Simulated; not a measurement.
# Cr2S2, CAM-B3LYP: a self-consistent calculation at fixed positions

Program: an electronic-structure code (development build), plane waves with its own PAW datasets. The cell is a known structure type with other elements put in, at an estimated volume. It was generated, and needn't be a real material.

## Input

Lengths are in Å, energies in eV and positions fractional. Keys for the starting density, mixing and convergence are left out.

```yaml
crystal:
  lattice:
    - [1.77033, 3.066298, 0.0]
    - [-1.77033, 3.066298, 0.0]
    - [0.0, 0.0, 5.170998]
  atoms:
    - { symbol: Cr, position: [0.0, 0.0, 0.0], spin: 3.0 }
    - { symbol: Cr, position: [0.0, 0.0, 0.5], spin: -3.0 }
    - { symbol: S, position: [0.33333, 0.33334, 0.25], spin: 0.0 }
    - { symbol: S, position: [0.66666, 0.66667, 0.75], spin: 0.0 }
kpoints:
  mp_grid: { grid: [6, 6, 4], shift: [0, 0, 0] }
magnetization:
  spin_polarized: true
scf:
  occupations: { method: fermi_dirac }
hamiltonian:
  pseudopotentials: { kind: paw }
  xc: cam_b3lyp
basis:
  ecutwfc: 420
```

## Result

- Free energy: -8583.4457 eV per cell, -2145.8614 eV per atom (its zero depends on the PAW datasets)
- Energy extrapolated to zero smearing: -8583.4457 eV per cell
- Valence electrons: 40
- k-points at the start of the run: 24
- Spin: collinear
- Total spin moment of the cell: about 0.0 μB

Electrons near each atom are the smooth valence density's integral over a sphere (radii in Å: Cr 1.40, S 1.32). The spheres may overlap, only waves up to 11 Å⁻¹ are summed, and the values aren't ionic charges. The spin moments are the program's own, from other spheres that don't overlap.

| Atom | Electrons | Spin moment, μB |
|---|---|---|
| Cr 1 | 13.59 | 3.19 |
| Cr 2 | 13.59 | -3.19 |
| S 3 | 5.77 | 0.00 |
| S 4 | 5.77 | 0.00 |

Long-wave Fourier components of the smooth valence density, as its integral over the cell times exp(-iG·r), in electrons:

| h k l | d, Å | Re | Im |
|---|---|---|---|
| 0 1 0 | 3.066 | 16.3 | 0.00 |
| 1 0 0 | 3.066 | 16.3 | 0.00 |
| 1 1 0 | 3.066 | 16.3 | 0.00 |
| 0 1 1 | 2.638 | -3.62 | 0.00 |
| 0 1 -1 | 2.638 | 3.62 | 0.00 |
| 1 0 1 | 2.638 | -3.62 | 0.00 |
| 1 0 -1 | 2.638 | 3.62 | 0.00 |
| 1 1 1 | 2.638 | 3.75 | 0.00 |
| 1 1 -1 | 2.638 | -3.75 | 0.00 |
| 0 0 2 | 2.586 | 12.9 | 0.00 |
| 0 1 2 | 1.977 | 14.0 | 0.00 |
| 0 1 -2 | 1.977 | 14.0 | 0.00 |
| 1 1 2 | 1.977 | 14.0 | 0.00 |
| 1 1 -2 | 1.977 | 14.0 | 0.00 |

This state isn't known to be the ground state. A hybrid can settle in a wrong state on a partly filled d or f shell, so these values are doubtful.
